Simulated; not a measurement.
# Cr2F6, r2SCAN: a self-consistent calculation at fixed positions

Program: an electronic-structure code (development build), plane waves with its own PAW datasets. The cell matches entry 2102658 of the Crystallography Open Database, at 1.030 times its volume per atom.

## Input

Lengths are in Å, energies in eV and positions fractional. Keys for the starting density, mixing and convergence are left out.

```yaml
crystal:
  lattice:
    - [2.34218003, 1.35225523, 4.4343666]
    - [-2.34218003, 1.35225523, 4.4343666]
    - [0.0, -2.70452056, 4.4343666]
  atoms:
    - { symbol: Cr, position: [0.0, 0.0, 0.0], spin: 3.0 }
    - { symbol: Cr, position: [0.5, 0.5, 0.5], spin: -3.0 }
    - { symbol: F, position: [0.91, 0.59, 0.25] }
    - { symbol: F, position: [0.25, 0.91, 0.59] }
    - { symbol: F, position: [0.59, 0.25, 0.91] }
    - { symbol: F, position: [0.09, 0.41, 0.75] }
    - { symbol: F, position: [0.75, 0.09, 0.41] }
    - { symbol: F, position: [0.41, 0.75, 0.09] }
kpoints:
  mp_grid: { grid: [5, 5, 5], shift: [0.0, 0.0, 0.0] }
magnetization:
  spin_polarized: true
scf:
  occupations: { method: fermi_dirac }
hamiltonian:
  pseudopotentials: { kind: paw }
  xc: r2scan
basis:
  ecutwfc: 500
```

## Result

- Free energy: -11631.2504 eV per cell, -1453.9063 eV per atom (its zero depends on the PAW datasets)
- Energy extrapolated to zero smearing: -11631.2504 eV per cell
- Valence electrons: 70
- k-points at the start of the run: 23
- Spin: collinear
- Total spin moment of the cell: about 0.0 μB

Electrons near each atom are the smooth valence density's integral over a sphere (radii in Å: Cr 1.40, F 0.96). The spheres may overlap, only waves up to 11 Å⁻¹ are summed, and the values aren't ionic charges. The spin moments are the program's own, from other spheres that don't overlap.

| Atom | Electrons | Spin moment, μB |
|---|---|---|
| Cr 1 | 14.29 | 2.37 |
| Cr 2 | 14.29 | -2.37 |
| F 3 | 6.79 | 0.00 |
| F 4 | 6.79 | 0.00 |
| F 5 | 6.79 | 0.00 |
| F 6 | 6.79 | 0.00 |
| F 7 | 6.79 | 0.00 |
| F 8 | 6.79 | 0.00 |

Long-wave Fourier components of the smooth valence density, as its integral over the cell times exp(-iG·r), in electrons:

| h k l | d, Å | Re | Im |
|---|---|---|---|
| 1 0 1 | 3.463 | 20.7 | 0.00 |
| 0 1 1 | 3.463 | 20.7 | 0.00 |
| 1 1 0 | 3.463 | 20.7 | 0.00 |
| 1 1 2 | 2.572 | 15.8 | 0.00 |
| 2 1 1 | 2.572 | 15.8 | 0.00 |
| 1 2 1 | 2.572 | 15.8 | 0.00 |
| 0 1 -1 | 2.342 | 1.52 | 0.00 |
| 1 0 -1 | 2.342 | 1.52 | 0.00 |
| 1 -1 0 | 2.342 | 1.52 | 0.00 |
| 2 2 2 | 2.217 | -11.9 | 0.00 |
| 0 1 2 | 2.071 | 21.6 | 0.00 |
| 1 0 2 | 2.071 | -21.6 | 0.00 |
| 2 0 1 | 2.071 | 21.6 | 0.00 |
| 0 2 1 | 2.071 | -21.6 | 0.00 |

This state isn't known to be the ground state.
